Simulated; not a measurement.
# Ga4Ti2Er, PBE: a self-consistent calculation at fixed positions

Program: an electronic-structure code (development build), plane waves with its own PAW datasets. The cell is a slab in vacuum. It was generated, and needn't be a real material.

## Input

Lengths are in Å, energies in eV and positions fractional. Keys for the starting density, mixing and convergence are left out.

```yaml
crystal:
  lattice:
    - [5.476795, 0.0, 0.0]
    - [-1.150013, -8.533983, 0.0]
    - [0.0, 0.0, 11.207737]
  atoms:
    - { symbol: Ga, position: [0.140548, 0.585424, 0.073493] }
    - { symbol: Ga, position: [0.338382, 0.385898, 0.208194] }
    - { symbol: Ga, position: [0.461421, 0.890228, 0.140899] }
    - { symbol: Ga, position: [0.253024, 0.098067, 0.051075] }
    - { symbol: Ti, position: [0.974112, 0.856016, 0.202738] }
    - { symbol: Ti, position: [0.616616, 0.580538, 0.061904] }
    - { symbol: Er, position: [0.791492, 0.237416, 0.130733] }
kpoints:
  mp_grid: { grid: [4, 2, 1], shift: [0.0, 0.5, 0.0] }
magnetization:
  spin_polarized: true
scf:
  occupations: { method: fermi_dirac, width: 0.0158 }
hamiltonian:
  pseudopotentials: { kind: paw }
  xc: pbe
basis:
  ecutwfc: 420
```

## Result

- Free energy: -32213.0459 eV per cell, -4601.8637 eV per atom (its zero depends on the PAW datasets)
- Energy extrapolated to zero smearing: -32213.0388 eV per cell
- Valence electrons: 98
- k-points at the start of the run: 4
- Spin: collinear
- Total spin moment of the cell: about 1.0 μB

Electrons near each atom are the smooth valence density's integral over a sphere (radii in Å: Ga 1.40, Ti 1.40, Er 1.40). The spheres may overlap, only waves up to 11 Å⁻¹ are summed, and the values aren't ionic charges. The spin moments are the program's own, from other spheres that don't overlap.

| Atom | Electrons | Spin moment, μB |
|---|---|---|
| Ga 1 | 11.95 | 0.00 |
| Ga 2 | 11.87 | 0.00 |
| Ga 3 | 11.94 | -0.01 |
| Ga 4 | 11.87 | -0.02 |
| Ti 5 | 10.51 | 1.35 |
| Ti 6 | 10.61 | 1.16 |
| Er 7 | 19.84 | -2.42 |

Long-wave Fourier components of the smooth valence density, as its integral over the cell times exp(-iG·r), in electrons:

| h k l | d, Å | Re | Im |
|---|---|---|---|
| 0 0 1 | 11.208 | 62.9 | -62.3 |
| 0 1 0 | 8.534 | -1.57 | -7.43 |
| 0 1 1 | 6.790 | -7.60 | -5.16 |
| 0 1 -1 | 6.790 | 3.69 | -3.75 |
| 0 0 2 | 5.604 | 1.38 | -65.2 |
| 1 0 0 | 5.428 | -2.90 | -6.50 |
| 1 0 1 | 4.885 | -4.45 | -2.76 |
| 1 0 -1 | 4.885 | -0.99 | -5.42 |
| 1 -1 0 | 4.885 | -4.29 | 0.11 |
| 0 1 2 | 4.684 | -10.2 | 0.74 |
| 0 1 -2 | 4.684 | 2.66 | 2.43 |
| 1 -1 1 | 4.478 | -4.73 | 1.13 |
| 1 -1 -1 | 4.478 | -10.7 | -3.50 |
| 1 1 0 | 4.326 | 8.22 | 0.18 |

This state isn't known to be the ground state. An open f shell has many self-consistent states, and a run often ends in a higher one.
